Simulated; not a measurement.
# Fe4P4Se4, a composed functional: a self-consistent calculation at fixed positions

Program: an electronic-structure code (development build), plane waves with its own PAW datasets. The cell is a known structure type with other elements put in, then strained and with its atoms displaced. It was generated, and needn't be a real material.

## Input

Lengths are in Å, energies in eV and positions fractional. Keys for the starting density, mixing and convergence are left out.

```yaml
crystal:
  lattice:
    - [5.73257, -0.015274, -0.045643]
    - [-0.015045, 5.699433, 0.039326]
    - [2.117232, 0.031228, 5.379678]
  atoms:
    - { symbol: Fe, position: [0.697525, 0.016543, 0.299025] }
    - { symbol: Fe, position: [0.303432, 0.538096, 0.186183] }
    - { symbol: Fe, position: [0.305598, 0.976261, 0.697851] }
    - { symbol: Fe, position: [0.678273, 0.472274, 0.80067] }
    - { symbol: P, position: [0.143398, 0.114803, 0.14839] }
    - { symbol: P, position: [0.833111, 0.636866, 0.368703] }
    - { symbol: P, position: [0.859461, 0.845156, 0.848069] }
    - { symbol: P, position: [0.148839, 0.385679, 0.630055] }
    - { symbol: Se, position: [0.635485, 0.144777, 0.682535] }
    - { symbol: Se, position: [0.325974, 0.653097, 0.854208] }
    - { symbol: Se, position: [0.343531, 0.844872, 0.357046] }
    - { symbol: Se, position: [0.64952, 0.355594, 0.160977] }
kpoints:
  mp_grid: { grid: [4, 3, 4], shift: [0.5, 0.0, 0.0] }
magnetization:
  spin_polarized: false
scf:
  occupations: { method: fermi_dirac, width: 0.0176 }
  lower_state_search: "off"
hamiltonian:
  pseudopotentials: { kind: paw }
  xc: { exchange: { slater: 0.7, rpw86: 0.3 }, correlation: lyp }
basis:
  ecutwfc: 420
```

## Result

- Free energy: -42191.0801 eV per cell, -3515.9233 eV per atom (its zero depends on the PAW datasets)
- Energy extrapolated to zero smearing: -42191.0801 eV per cell
- Valence electrons: 148
- k-points at the start of the run: 24
- Spin: not polarised

Electrons near each atom are the smooth valence density's integral over a sphere (radii in Å: Fe 1.40, P 1.39, Se 1.40). The spheres may overlap, only waves up to 11 Å⁻¹ are summed, and the values aren't ionic charges.

| Atom | Electrons |
|---|---|
| Fe 1 | 16.66 |
| Fe 2 | 17.05 |
| Fe 3 | 17.07 |
| Fe 4 | 16.93 |
| P 5 | 4.36 |
| P 6 | 4.42 |
| P 7 | 4.38 |
| P 8 | 4.34 |
| Se 9 | 15.81 |
| Se 10 | 16.05 |
| Se 11 | 15.91 |
| Se 12 | 15.67 |

Long-wave Fourier components of the smooth valence density, as its integral over the cell times exp(-iG·r), in electrons:

| h k l | d, Å | Re | Im |
|---|---|---|---|
| 0 1 0 | 5.699 | -0.10 | 3.53 |
| 0 0 1 | 5.396 | 1.93 | 1.38 |
| 1 0 0 | 5.351 | -43.4 | -2.55 |
| 1 0 1 | 4.745 | 1.00 | -1.79 |
| 0 1 1 | 3.945 | -26.3 | 0.08 |
| 1 -1 0 | 3.920 | -34.5 | -1.53 |
| 0 1 -1 | 3.892 | -30.3 | -2.11 |
| 1 1 0 | 3.882 | 34.8 | 2.17 |
| 1 1 1 | 3.652 | 36.8 | 2.27 |
| 1 -1 1 | 3.641 | 37.9 | -0.67 |
| 1 0 -1 | 3.259 | -1.76 | 1.83 |
| 1 0 2 | 2.856 | 21.7 | -5.34 |
| 0 2 0 | 2.849 | 29.0 | -0.50 |
| 1 -1 -1 | 2.847 | -9.44 | 3.11 |

This state isn't known to be the ground state.
